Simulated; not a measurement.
# SrSb2O6, r2SCAN: a self-consistent calculation at fixed positions

Program: an electronic-structure code (development build), plane waves with its own PAW datasets. The cell is strained, with displaced atoms. It was generated, and needn't be a real material.

## Input

Lengths are in Å, energies in eV and positions fractional. Keys for the starting density, mixing and convergence are left out.

```yaml
crystal:
  lattice:
    - [2.658448, 4.594079, 0.001057]
    - [-2.636382, 4.581339, -0.009746]
    - [0.010994, -0.005106, 5.356547]
  atoms:
    - { symbol: Sr, position: [0.006099, 0.99186, 0.003366] }
    - { symbol: Sb, position: [0.320785, 0.368859, 0.509709] }
    - { symbol: Sb, position: [0.688598, 0.66072, 0.487304] }
    - { symbol: O, position: [0.360574, 0.647673, 0.268633] }
    - { symbol: O, position: [0.014205, 0.381582, 0.273101] }
    - { symbol: O, position: [0.607674, 0.999424, 0.298588] }
    - { symbol: O, position: [0.980262, 0.621403, 0.689304] }
    - { symbol: O, position: [0.609347, 0.373074, 0.704569] }
    - { symbol: O, position: [0.391667, 0.979808, 0.723312] }
kpoints:
  mp_grid: { grid: [4, 4, 4], shift: [0.0, 0.5, 0.5] }
magnetization:
  spin_polarized: false
scf:
  occupations: { method: fermi_dirac, width: 0.019 }
  lower_state_search: "off"
hamiltonian:
  pseudopotentials: { kind: paw }
  xc: r2scan
basis:
  ecutwfc: 500
```

## Result

- Free energy: -19966.3142 eV per cell, -2218.4794 eV per atom (its zero depends on the PAW datasets)
- Energy extrapolated to zero smearing: -19966.3142 eV per cell
- Valence electrons: 76
- k-points at the start of the run: 32
- Spin: not polarised

Electrons near each atom are the smooth valence density's integral over a sphere (radii in Å: Sr 1.40, Sb 1.40, O 0.95). The spheres may overlap, only waves up to 11 Å⁻¹ are summed, and the values aren't ionic charges.

| Atom | Electrons |
|---|---|
| Sr 1 | 8.03 |
| Sb 2 | 13.92 |
| Sb 3 | 14.08 |
| O 4 | 5.72 |
| O 5 | 5.77 |
| O 6 | 5.79 |
| O 7 | 5.96 |
| O 8 | 5.80 |
| O 9 | 5.69 |

Long-wave Fourier components of the smooth valence density, as its integral over the cell times exp(-iG·r), in electrons:

| h k l | d, Å | Re | Im |
|---|---|---|---|
| 0 0 1 | 5.356 | -24.3 | -0.77 |
| 1 0 0 | 4.596 | -7.74 | -0.58 |
| 1 1 0 | 4.588 | -9.82 | 1.07 |
| 0 1 0 | 4.576 | -10.8 | 2.86 |
| 1 0 1 | 3.492 | 13.4 | -2.48 |
| 1 1 -1 | 3.488 | 17.6 | -2.60 |
| 0 1 -1 | 3.487 | 16.6 | -1.11 |
| 1 0 -1 | 3.483 | 14.4 | -0.37 |
| 1 1 1 | 3.481 | 15.2 | -1.73 |
| 0 1 1 | 3.472 | 19.2 | -1.19 |
| 0 0 2 | 2.678 | -2.06 | -1.82 |
| 2 1 0 | 2.654 | 7.21 | -3.35 |
| 1 -1 0 | 2.647 | 6.40 | 0.80 |
| 1 2 0 | 2.643 | 9.99 | -3.68 |

This state isn't known to be the ground state.
